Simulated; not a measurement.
# La2O2Te, PBEsol: a self-consistent calculation at fixed positions

Program: an electronic-structure code (development build), plane waves with its own PAW datasets. The cell is a slab in vacuum. It was generated, and needn't be a real material.

## Input

Lengths are in Å, energies in eV and positions fractional. Keys for the starting density, mixing and convergence are left out.

```yaml
crystal:
  lattice:
    - [7.262974, 0.0, 0.0]
    - [-1.250619, -4.127424, 0.0]
    - [0.0, 0.0, 17.027292]
  atoms:
    - { symbol: La, position: [0.381606, 0.702812, 0.114029] }
    - { symbol: La, position: [0.836325, 0.416998, 0.186935] }
    - { symbol: O, position: [0.625461, 0.788136, 0.215485] }
    - { symbol: O, position: [0.579295, 0.276737, 0.094533] }
    - { symbol: Te, position: [0.020166, 0.984029, 0.03181] }
kpoints:
  mp_grid: { grid: [3, 4, 1], shift: [0.5, 0.5, 0.0] }
magnetization:
  spin_polarized: false
scf:
  occupations: { method: gaussian, width: 0.022 }
  lower_state_search: "off"
hamiltonian:
  pseudopotentials: { kind: paw }
  xc: pbesol
basis:
  ecutwfc: 420
```

## Result

- Free energy: -20349.8129 eV per cell, -4069.9626 eV per atom (its zero depends on the PAW datasets)
- Energy extrapolated to zero smearing: -20349.8129 eV per cell
- Valence electrons: 50
- k-points at the start of the run: 6
- Spin: not polarised

Electrons near each atom are the smooth valence density's integral over a sphere (radii in Å: La 1.40, O 0.95, Te 1.40). The spheres may overlap, only waves up to 11 Å⁻¹ are summed, and the values aren't ionic charges.

| Atom | Electrons |
|---|---|
| La 1 | 8.09 |
| La 2 | 8.10 |
| O 3 | 5.50 |
| O 4 | 5.51 |
| Te 5 | 14.01 |

Long-wave Fourier components of the smooth valence density, as its integral over the cell times exp(-iG·r), in electrons:

| h k l | d, Å | Re | Im |
|---|---|---|---|
| 0 0 1 | 17.027 | 33.8 | -28.9 |
| 0 0 2 | 8.514 | 5.44 | -29.8 |
| 1 0 0 | 6.951 | 2.94 | 6.84 |
| 1 0 1 | 6.435 | 14.0 | 4.34 |
| 1 0 -1 | 6.435 | -2.45 | -4.35 |
| 0 0 3 | 5.676 | -5.08 | -12.6 |
| 1 0 2 | 5.384 | 13.9 | -5.85 |
| 1 0 -2 | 5.384 | 7.62 | -13.2 |
| 1 0 3 | 4.396 | 5.50 | -7.28 |
| 1 0 -3 | 4.396 | 20.0 | -6.62 |
| 0 0 4 | 4.257 | 1.55 | -3.78 |
| 0 1 0 | 4.127 | 5.26 | 3.82 |
| 1 -1 0 | 4.111 | 4.81 | -0.74 |
| 0 1 1 | 4.011 | 11.0 | 3.54 |

This state isn't known to be the ground state.
